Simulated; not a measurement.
# Ge2Ag2Nd, revPBE: a self-consistent calculation at fixed positions

Program: an electronic-structure code (development build), plane waves with its own PAW datasets. The cell is a known structure type with other elements put in, at an estimated volume. It was generated, and needn't be a real material.

## Input

Lengths are in Å, energies in eV and positions fractional. Keys for the starting density, mixing and convergence are left out.

```yaml
crystal:
  lattice:
    - [0.0, 4.469566, 0.0]
    - [4.469566, 0.0, 0.0]
    - [2.234783, 2.234783, -5.448854]
  atoms:
    - { symbol: Ge, position: [0.386, 0.386, 0.228] }
    - { symbol: Ge, position: [0.614, 0.614, 0.772] }
    - { symbol: Ag, position: [0.75, 0.25, 0.5] }
    - { symbol: Ag, position: [0.25, 0.75, 0.5] }
    - { symbol: Nd, position: [0.0, 0.0, 0.0] }
kpoints:
  mp_grid: { grid: [4, 4, 4], shift: [0.0, 0.0, 0.5] }
magnetization:
  spin_polarized: false
scf:
  occupations: { method: fermi_dirac }
  lower_state_search: "off"
hamiltonian:
  pseudopotentials: { kind: paw }
  xc: revpbe
basis:
  ecutwfc: 420
```

## Result

- Free energy: -31129.0950 eV per cell, -6225.8190 eV per atom (its zero depends on the PAW datasets)
- Energy extrapolated to zero smearing: -31128.7526 eV per cell
- Valence electrons: 80
- k-points at the start of the run: 11
- Spin: not polarised

Electrons near each atom are the smooth valence density's integral over a sphere (radii in Å: Ge 1.40, Ag 1.40, Nd 1.40). The spheres may overlap, only waves up to 11 Å⁻¹ are summed, and the values aren't ionic charges.

| Atom | Electrons |
|---|---|
| Ge 1 | 12.99 |
| Ge 2 | 12.99 |
| Ag 3 | 18.11 |
| Ag 4 | 18.11 |
| Nd 5 | 11.40 |

Long-wave Fourier components of the smooth valence density, as its integral over the cell times exp(-iG·r), in electrons:

| h k l | d, Å | Re | Im |
|---|---|---|---|
| 0 0 1 | 5.449 | -19.1 | 0.00 |
| 0 1 0 | 4.135 | -8.05 | 0.00 |
| 0 1 1 | 4.135 | -8.05 | 0.00 |
| 1 0 0 | 4.135 | -8.05 | 0.00 |
| 1 0 1 | 4.135 | -8.05 | 0.00 |
| 1 1 1 | 3.160 | 0.56 | 0.00 |
| 1 -1 0 | 3.160 | 0.56 | 0.00 |
| 0 1 -1 | 2.819 | 16.2 | 0.00 |
| 1 0 -1 | 2.819 | 16.2 | 0.00 |
| 0 1 2 | 2.819 | 16.2 | 0.00 |
| 1 0 2 | 2.819 | 16.2 | 0.00 |
| 1 1 0 | 2.734 | 31.7 | 0.00 |
| 1 -1 1 | 2.734 | 31.7 | 0.00 |
| 1 -1 -1 | 2.734 | 31.7 | 0.00 |

This state isn't known to be the ground state.
